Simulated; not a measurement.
# Sb3Ti2Hg, a composed functional: a self-consistent calculation at fixed positions

Program: an electronic-structure code (development build), plane waves with its own PAW datasets. The cell is a known structure type with other elements put in, then strained and with its atoms displaced. It was generated, and needn't be a real material.

## Input

Lengths are in Å, energies in eV and positions fractional. Keys for the starting density, mixing and convergence are left out.

```yaml
crystal:
  lattice:
    - [4.117724, -0.030634, -0.008709]
    - [-0.030634, 4.102889, -0.003336]
    - [-0.019186, -0.00735, 9.095375]
  atoms:
    - { symbol: Sb, position: [0.993476, 0.524639, 0.4131] }
    - { symbol: Sb, position: [0.497498, 0.000787, 0.614263] }
    - { symbol: Ti, position: [0.021347, 0.539469, 0.71271] }
    - { symbol: Ti, position: [0.502945, 0.994309, 0.28119] }
    - { symbol: Sb, position: [0.522277, 0.534791, 0.969065] }
    - { symbol: Hg, position: [0.971544, 0.987556, 0.986905] }
kpoints:
  mp_grid: { grid: [3, 3, 1], shift: [0, 0, 0] }
magnetization:
  spin_polarized: false
scf:
  occupations: { method: fermi_dirac, width: 0.0353 }
hamiltonian:
  pseudopotentials: { kind: paw }
  xc: { exchange: pbesol, correlation: pbesol, exx: { coeff: 0.17 } }
basis:
  ecutwfc: 420
```

## Result

The hybrid ran on the mesh above. Its free energy and density were then corrected to a 5×5×2 mesh, by adding the change that a PBEsol run showed between the two meshes.

- Free energy: -37927.7554 eV per cell, -6321.2926 eV per atom (its zero depends on the PAW datasets)
- Valence electrons: 89
- k-points at the start of the run: 5
- Spin: not polarised

Electrons near each atom are the smooth valence density's integral over a sphere (radii in Å: Sb 1.40, Ti 1.40, Hg 1.40). The spheres may overlap, only waves up to 11 Å⁻¹ are summed, and the values aren't ionic charges.

| Atom | Electrons |
|---|---|
| Sb 1 | 13.07 |
| Sb 2 | 13.07 |
| Ti 3 | 10.59 |
| Ti 4 | 10.37 |
| Sb 5 | 13.12 |
| Hg 6 | 18.67 |

Long-wave Fourier components of the smooth valence density, as its integral over the cell times exp(-iG·r), in electrons:

| h k l | d, Å | Re | Im |
|---|---|---|---|
| 0 0 1 | 9.095 | 5.22 | 6.10 |
| 0 0 2 | 4.548 | 16.6 | 5.17 |
| 1 0 0 | 4.117 | 4.15 | 3.52 |
| 0 1 0 | 4.103 | 4.81 | 7.75 |
| 1 0 -1 | 3.757 | 1.76 | 0.86 |
| 1 0 1 | 3.745 | 3.96 | 7.14 |
| 0 1 -1 | 3.742 | 7.08 | 6.06 |
| 0 1 1 | 3.737 | 4.31 | -3.15 |
| 1 0 -2 | 3.059 | 9.05 | -5.11 |
| 0 1 -2 | 3.049 | 2.55 | 13.5 |
| 1 0 2 | 3.046 | 5.41 | 13.6 |
| 0 1 2 | 3.044 | -0.39 | -10.4 |
| 0 0 3 | 3.032 | 33.9 | 7.02 |
| 1 -1 0 | 2.928 | -10.4 | -0.36 |

This state isn't known to be the ground state.
